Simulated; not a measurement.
# PtRuCl6, PBE: a self-consistent calculation at fixed positions

Program: an electronic-structure code (development build), plane waves with its own PAW datasets. The cell is a known structure type with other elements put in, then strained and with its atoms displaced. It was generated, and needn't be a real material.

## Input

Lengths are in Å, energies in eV and positions fractional. Keys for the starting density, mixing and convergence are left out.

```yaml
crystal:
  lattice:
    - [6.383172, -0.045845, -0.0134]
    - [-3.231289, 5.427683, 0.025674]
    - [0.014132, -3.582998, 5.781357]
  atoms:
    - { symbol: Pt, position: [0.010085, 0.016701, 0.018135] }
    - { symbol: Ru, position: [0.519467, 0.023623, 0.514077] }
    - { symbol: Cl, position: [0.228413, 0.863705, 0.760092] }
    - { symbol: Cl, position: [0.873283, 0.115897, 0.749435] }
    - { symbol: Cl, position: [0.638338, 0.502569, 0.724185] }
    - { symbol: Cl, position: [0.760324, 0.118729, 0.27592] }
    - { symbol: Cl, position: [0.123213, 0.89257, 0.258814] }
    - { symbol: Cl, position: [0.337987, 0.459334, 0.248555] }
kpoints:
  mp_grid: { grid: [4, 4, 3], shift: [0.0, 0.0, 0.5] }
magnetization:
  spin_polarized: false
scf:
  occupations: { method: methfessel_paxton, width: 0.0101 }
  lower_state_search: "off"
hamiltonian:
  pseudopotentials: { kind: paw }
  xc: pbe
basis:
  ecutwfc: 420
```

## Result

- Free energy: -24880.3731 eV per cell, -3110.0466 eV per atom (its zero depends on the PAW datasets)
- Energy extrapolated to zero smearing: -24880.3731 eV per cell
- Valence electrons: 76
- k-points at the start of the run: 26
- Spin: not polarised

Electrons near each atom are the smooth valence density's integral over a sphere (radii in Å: Pt 1.40, Ru 1.40, Cl 1.28). The spheres may overlap, only waves up to 11 Å⁻¹ are summed, and the values aren't ionic charges.

| Atom | Electrons |
|---|---|
| Pt 1 | 17.02 |
| Ru 2 | 14.86 |
| Cl 3 | 6.16 |
| Cl 4 | 6.19 |
| Cl 5 | 6.19 |
| Cl 6 | 6.25 |
| Cl 7 | 6.19 |
| Cl 8 | 6.34 |

Long-wave Fourier components of the smooth valence density, as its integral over the cell times exp(-iG·r), in electrons:

| h k l | d, Å | Re | Im |
|---|---|---|---|
| 0 0 1 | 5.794 | -0.10 | -0.53 |
| 1 -1 0 | 5.282 | 3.09 | 0.07 |
| 1 0 0 | 5.210 | 4.19 | 0.29 |
| 0 1 -1 | 5.150 | 4.05 | 2.26 |
| 1 -1 1 | 4.651 | 31.3 | -2.75 |
| 1 0 -1 | 4.624 | 32.2 | -1.14 |
| 0 1 0 | 4.604 | 31.2 | -4.41 |
| 1 -1 -1 | 3.429 | 18.1 | 3.87 |
| 1 0 1 | 3.400 | 17.8 | -5.85 |
| 0 1 -2 | 3.375 | 18.0 | -0.48 |
| 2 -1 0 | 3.191 | 11.6 | -1.55 |
| 1 -2 1 | 3.157 | 12.0 | 1.20 |
| 1 1 -1 | 3.118 | 9.85 | -4.14 |
| 1 -1 2 | 2.934 | -0.69 | -2.17 |

This state isn't known to be the ground state.
